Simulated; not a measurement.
# Sr4N2Br2, RPBE: a self-consistent calculation at fixed positions

Program: an electronic-structure code (development build), plane waves with its own PAW datasets. The cell is a known structure type with other elements put in, at an estimated volume, with no exact symmetry. It was generated, and needn't be a real material.

## Input

Lengths are in Å, energies in eV and positions fractional. Keys for the starting density, mixing and convergence are left out.

```yaml
crystal:
  lattice:
    - [5.95415024, 3.38952093, -0.05425628]
    - [-1.990459, 3.39946715, 0.02834489]
    - [-0.07358171, -2.24820275, 7.20930436]
  atoms:
    - { symbol: Sr, position: [0.127275, 0.345875, 0.68289] }
    - { symbol: Sr, position: [0.609953, 0.861135, 0.697496] }
    - { symbol: Sr, position: [0.401078, 0.171278, 0.30145] }
    - { symbol: Sr, position: [0.906125, 0.657622, 0.286374] }
    - { symbol: "N", position: [0.240261, 0.759255, 0.510006] }
    - { symbol: "N", position: [0.750151, 0.276042, 0.518667] }
    - { symbol: Br, position: [0.996751, 0.034128, 0.997337] }
    - { symbol: Br, position: [0.498527, 0.527977, 0.0178] }
kpoints:
  mp_grid: { grid: [3, 5, 3], shift: [0.5, 0.5, 0.5] }
magnetization:
  spin_polarized: false
scf:
  occupations: { method: fermi_dirac, width: 0.0193 }
  lower_state_search: "off"
hamiltonian:
  pseudopotentials: { kind: paw }
  xc: rpbe
basis:
  ecutwfc: 420
```

## Result

- Free energy: -20563.2108 eV per cell, -2570.4014 eV per atom (its zero depends on the PAW datasets)
- Energy extrapolated to zero smearing: -20563.2108 eV per cell
- Valence electrons: 64
- k-points at the start of the run: 23
- Spin: not polarised

Electrons near each atom are the smooth valence density's integral over a sphere (radii in Å: Sr 1.40, N 1.02, Br 1.40). The spheres may overlap, only waves up to 11 Å⁻¹ are summed, and the values aren't ionic charges.

| Atom | Electrons |
|---|---|
| Sr 1 | 8.15 |
| Sr 2 | 8.12 |
| Sr 3 | 8.11 |
| Sr 4 | 8.10 |
| N 5 | 4.67 |
| N 6 | 4.61 |
| Br 7 | 6.20 |
| Br 8 | 6.21 |

Long-wave Fourier components of the smooth valence density, as the integral over the cell of the density times exp(-iG·r), in electrons:

| h k l | d, Å | Re | Im |
|---|---|---|---|
| 0 0 1 | 7.213 | -8.76 | -0.18 |
| 1 0 0 | 6.750 | -0.13 | -0.78 |
| 1 0 -1 | 5.413 | -0.03 | 1.41 |
| 1 0 1 | 4.554 | 0.01 | 0.83 |
| 0 1 0 | 3.814 | -0.47 | -0.71 |
| 0 1 -1 | 3.786 | 0.05 | -0.68 |
| 0 0 2 | 3.607 | -2.07 | -4.04 |
| 1 0 -2 | 3.435 | 0.40 | -0.31 |
| 1 -1 0 | 3.401 | 0.83 | 0.32 |
| 2 0 0 | 3.375 | 3.71 | -0.87 |
| 1 1 -1 | 3.353 | -0.47 | -1.10 |
| 2 0 -1 | 3.280 | -5.67 | 5.52 |
| 1 -1 1 | 3.253 | -5.67 | 0.74 |
| 1 1 0 | 3.245 | -5.25 | 0.63 |

This state isn't known to be the ground state.
